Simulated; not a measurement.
# Ta2Ge9SrBa3, r2SCAN: a self-consistent calculation at fixed positions

Program: an electronic-structure code (development build), plane waves with its own PAW datasets. The cell is a known structure type with other elements put in, at an estimated volume. It was generated, and needn't be a real material.

## Input

Lengths are in Å, energies in eV and positions fractional. Keys for the starting density, mixing and convergence are left out.

```yaml
crystal:
  lattice:
    - [3.345754, 5.795014, 0.0]
    - [-3.345754, 5.795014, 0.0]
    - [0.0, 0.0, 8.400934]
  atoms:
    - { symbol: Ta, position: [0.3333, 0.3334, 0.1667] }
    - { symbol: Ta, position: [0.6667, 0.6666, 0.8333] }
    - { symbol: Ge, position: [0.1667, 0.6666, 0.3333] }
    - { symbol: Ge, position: [0.1667, 0.1667, 0.3333] }
    - { symbol: Ge, position: [0.6666, 0.1667, 0.3333] }
    - { symbol: Ge, position: [0.8333, 0.3334, 0.6667] }
    - { symbol: Ge, position: [0.3334, 0.8333, 0.6667] }
    - { symbol: Ge, position: [0.8333, 0.8333, 0.6667] }
    - { symbol: Sr, position: [0.0, 0.0, 0.5] }
    - { symbol: Ba, position: [0.0, 0.0, 0.0] }
    - { symbol: Ge, position: [0.5, 0.5, 0.0] }
    - { symbol: Ge, position: [0.0, 0.5, 0.0] }
    - { symbol: Ge, position: [0.5, 0.0, 0.0] }
    - { symbol: Ba, position: [0.3333, 0.3334, 0.6667] }
    - { symbol: Ba, position: [0.6667, 0.6666, 0.3333] }
kpoints:
  mp_grid: { grid: [3, 3, 2], shift: [0.0, 0.0, 0.0] }
magnetization:
  spin_polarized: false
scf:
  occupations: { method: fermi_dirac, width: 0.1083 }
  lower_state_search: "off"
hamiltonian:
  pseudopotentials: { kind: paw }
  xc: r2scan
basis:
  ecutwfc: 500
```

## Result

- Free energy: -80056.6567 eV per cell, -5337.1104 eV per atom (its zero depends on the PAW datasets)
- Energy extrapolated to zero smearing: -80056.4382 eV per cell
- Valence electrons: 192
- k-points at the start of the run: 8
- Spin: not polarised

Electrons near each atom are the smooth valence density's integral over a sphere (radii in Å: Ta 1.40, Ge 1.40, Sr 1.40, Ba 1.40). The spheres may overlap, only waves up to 11 Å⁻¹ are summed, and the values aren't ionic charges.

| Atom | Electrons |
|---|---|
| Ta 1 | 11.96 |
| Ta 2 | 11.96 |
| Ge 3 | 13.18 |
| Ge 4 | 13.18 |
| Ge 5 | 13.18 |
| Ge 6 | 13.18 |
| Ge 7 | 13.18 |
| Ge 8 | 13.18 |
| Sr 9 | 9.31 |
| Ba 10 | 7.41 |
| Ge 11 | 13.22 |
| Ge 12 | 13.22 |
| Ge 13 | 13.22 |
| Ba 14 | 7.41 |
| Ba 15 | 7.41 |

Long-wave Fourier components of the smooth valence density, as its integral over the cell times exp(-iG·r), in electrons:

| h k l | d, Å | Re | Im |
|---|---|---|---|
| 0 0 1 | 8.401 | 2.83 | 0.00 |
| 0 1 0 | 5.795 | -2.72 | 0.00 |
| 1 0 0 | 5.795 | -2.70 | 0.00 |
| 1 1 0 | 5.795 | -2.70 | 0.00 |
| 0 1 1 | 4.770 | -43.7 | 0.00 |
| 0 1 -1 | 4.770 | 2.59 | 0.00 |
| 1 0 1 | 4.770 | -43.7 | 0.00 |
| 1 0 -1 | 4.770 | 2.59 | 0.00 |
| 1 1 1 | 4.770 | 2.59 | 0.00 |
| 1 1 -1 | 4.770 | -43.7 | 0.00 |
| 0 0 2 | 4.200 | -2.47 | 0.00 |
| 0 1 2 | 3.401 | -2.24 | 0.00 |
| 0 1 -2 | 3.401 | 2.29 | 0.00 |
| 1 0 2 | 3.401 | -2.25 | 0.00 |

This state isn't known to be the ground state.
